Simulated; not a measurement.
# Cd2H4O4, r2SCAN: a self-consistent calculation at fixed positions

Program: an electronic-structure code (development build), plane waves with its own PAW datasets. The cell is a crystal's, with a point defect. It was generated, and needn't be a real material.

## Input

Lengths are in Å, energies in eV and positions fractional. Keys for the starting density, mixing and convergence are left out.

```yaml
crystal:
  lattice:
    - [-0.053794, 0.039819, 3.432061]
    - [5.782403, 0.003499, 0.063906]
    - [2.867462, 5.214806, 1.807882]
  atoms:
    - { symbol: Cd, position: [0.843215, 0.836556, 0.308076] }
    - { symbol: Cd, position: [0.167093, 0.135235, 0.691268] }
    - { symbol: H, position: [0.185873, 0.683778, 0.663511] }
    - { symbol: H, position: [0.831391, 0.359462, 0.333919] }
    - { symbol: H, position: [0.825408, 0.513348, 0.007165] }
    - { symbol: H, position: [0.46505, 0.103962, 0.009524] }
    - { symbol: O, position: [0.209157, 0.595057, 0.55794] }
    - { symbol: O, position: [0.779983, 0.162749, 0.430701] }
    - { symbol: O, position: [0.229064, 0.678651, 0.000509] }
    - { symbol: O, position: [0.967424, 0.678763, 0.999906] }
kpoints:
  mp_grid: { grid: [6, 4, 4], shift: [0.5, 0.0, 0.0] }
magnetization:
  spin_polarized: false
scf:
  occupations: { method: methfessel_paxton, width: 0.0193 }
  lower_state_search: "off"
hamiltonian:
  pseudopotentials: { kind: paw }
  xc: r2scan
basis:
  ecutwfc: 500
```

## Result

- Free energy: -18854.7755 eV per cell, -1885.4776 eV per atom (its zero depends on the PAW datasets)
- Energy extrapolated to zero smearing: -18854.7755 eV per cell
- Valence electrons: 68
- k-points at the start of the run: 48
- Spin: not polarised

Electrons near each atom are the smooth valence density's integral over a sphere (radii in Å: Cd 1.40, H 0.66, O 0.95). The spheres may overlap, only waves up to 11 Å⁻¹ are summed, and the values aren't ionic charges.

| Atom | Electrons |
|---|---|
| Cd 1 | 18.66 |
| Cd 2 | 18.65 |
| H 3 | 1.01 |
| H 4 | 1.01 |
| H 5 | 0.93 |
| H 6 | 0.56 |
| O 7 | 5.81 |
| O 8 | 5.81 |
| O 9 | 7.58 |
| O 10 | 7.73 |

Long-wave Fourier components of the smooth valence density, as its integral over the cell times exp(-iG·r), in electrons:

| h k l | d, Å | Re | Im |
|---|---|---|---|
| 0 0 1 | 5.192 | -10.7 | -0.50 |
| 0 1 1 | 5.055 | 11.6 | 9.33 |
| 0 1 0 | 5.049 | 12.9 | 9.32 |
| 1 0 1 | 3.281 | 23.7 | -3.51 |
| 1 0 0 | 3.236 | 21.6 | -3.54 |
| 0 1 2 | 2.972 | -25.5 | 8.59 |
| 0 1 -1 | 2.968 | -24.5 | 8.51 |
| 1 -1 0 | 2.957 | 13.1 | -1.05 |
| 1 1 1 | 2.945 | 19.6 | 0.47 |
| 0 2 1 | 2.891 | 22.3 | 5.99 |
| 0 0 2 | 2.596 | -3.85 | 0.18 |
| 1 -1 1 | 2.591 | -5.77 | -7.19 |
| 1 1 2 | 2.585 | -2.75 | 10.1 |
| 1 -1 -1 | 2.549 | -9.38 | -7.07 |

This state isn't known to be the ground state.
